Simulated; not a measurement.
# Ag2S6Ta2, r2SCAN: a self-consistent calculation at fixed positions

Program: an electronic-structure code (development build), plane waves with its own PAW datasets. The cell is strained, with displaced atoms. It was generated, and needn't be a real material.

## Input

Lengths are in Å, energies in eV and positions fractional. Keys for the starting density, mixing and convergence are left out.

```yaml
crystal:
  lattice:
    - [3.452455, -0.036265, 0.000263]
    - [1.801758, -6.965169, -0.131441]
    - [-0.000605, -0.145014, -7.390736]
  atoms:
    - { symbol: Ag, position: [0.968771, 0.001228, 0.767913] }
    - { symbol: Ag, position: [0.043768, 0.982437, 0.243828] }
    - { symbol: S, position: [0.901204, 0.224077, 0.029687] }
    - { symbol: S, position: [0.161341, 0.779863, 0.523644] }
    - { symbol: S, position: [0.701977, 0.647261, 0.840345] }
    - { symbol: S, position: [0.28522, 0.351875, 0.33718] }
    - { symbol: Ta, position: [0.320176, 0.459678, 0.023804] }
    - { symbol: Ta, position: [0.685572, 0.543777, 0.518548] }
    - { symbol: S, position: [0.706218, 0.668303, 0.183608] }
    - { symbol: S, position: [0.369183, 0.321102, 0.684224] }
kpoints:
  mp_grid: { grid: [5, 3, 3], shift: [0.5, 0.0, 0.5] }
magnetization:
  spin_polarized: false
scf:
  occupations: { method: methfessel_paxton, width: 0.2438 }
  lower_state_search: "off"
hamiltonian:
  pseudopotentials: { kind: paw }
  xc: r2scan
basis:
  ecutwfc: 500
```

## Result

- Free energy: -40537.0711 eV per cell, -4053.7071 eV per atom (its zero depends on the PAW datasets)
- Energy extrapolated to zero smearing: -40537.0698 eV per cell
- Valence electrons: 100
- k-points at the start of the run: 23
- Spin: not polarised

Electrons near each atom are the smooth valence density's integral over a sphere (radii in Å: Ag 1.40, S 1.32, Ta 1.40). The spheres may overlap, only waves up to 11 Å⁻¹ are summed, and the values aren't ionic charges.

| Atom | Electrons |
|---|---|
| Ag 1 | 18.01 |
| Ag 2 | 18.15 |
| S 3 | 5.78 |
| S 4 | 5.79 |
| S 5 | 5.55 |
| S 6 | 5.54 |
| Ta 7 | 11.41 |
| Ta 8 | 11.45 |
| S 9 | 5.51 |
| S 10 | 5.45 |

Long-wave Fourier components of the smooth valence density, as its integral over the cell times exp(-iG·r), in electrons:

| h k l | d, Å | Re | Im |
|---|---|---|---|
| 0 0 1 | 7.387 | 2.68 | -0.72 |
| 0 1 0 | 6.942 | 4.05 | 1.79 |
| 0 1 1 | 5.159 | 3.10 | -6.22 |
| 0 1 -1 | 4.964 | 1.21 | -7.20 |
| 0 0 2 | 3.693 | -14.1 | -3.24 |
| 0 2 0 | 3.471 | 28.8 | 2.41 |
| 1 1 0 | 3.367 | 27.2 | -0.34 |
| 1 0 0 | 3.333 | 19.8 | -1.11 |
| 0 1 2 | 3.314 | -35.7 | 3.10 |
| 0 1 -2 | 3.210 | -34.5 | -4.92 |
| 0 2 1 | 3.189 | 6.25 | 0.26 |
| 0 2 -1 | 3.096 | -1.81 | 0.57 |
| 1 1 1 | 3.074 | -2.37 | 7.18 |
| 1 1 -1 | 3.054 | 4.98 | 5.47 |

This state isn't known to be the ground state.
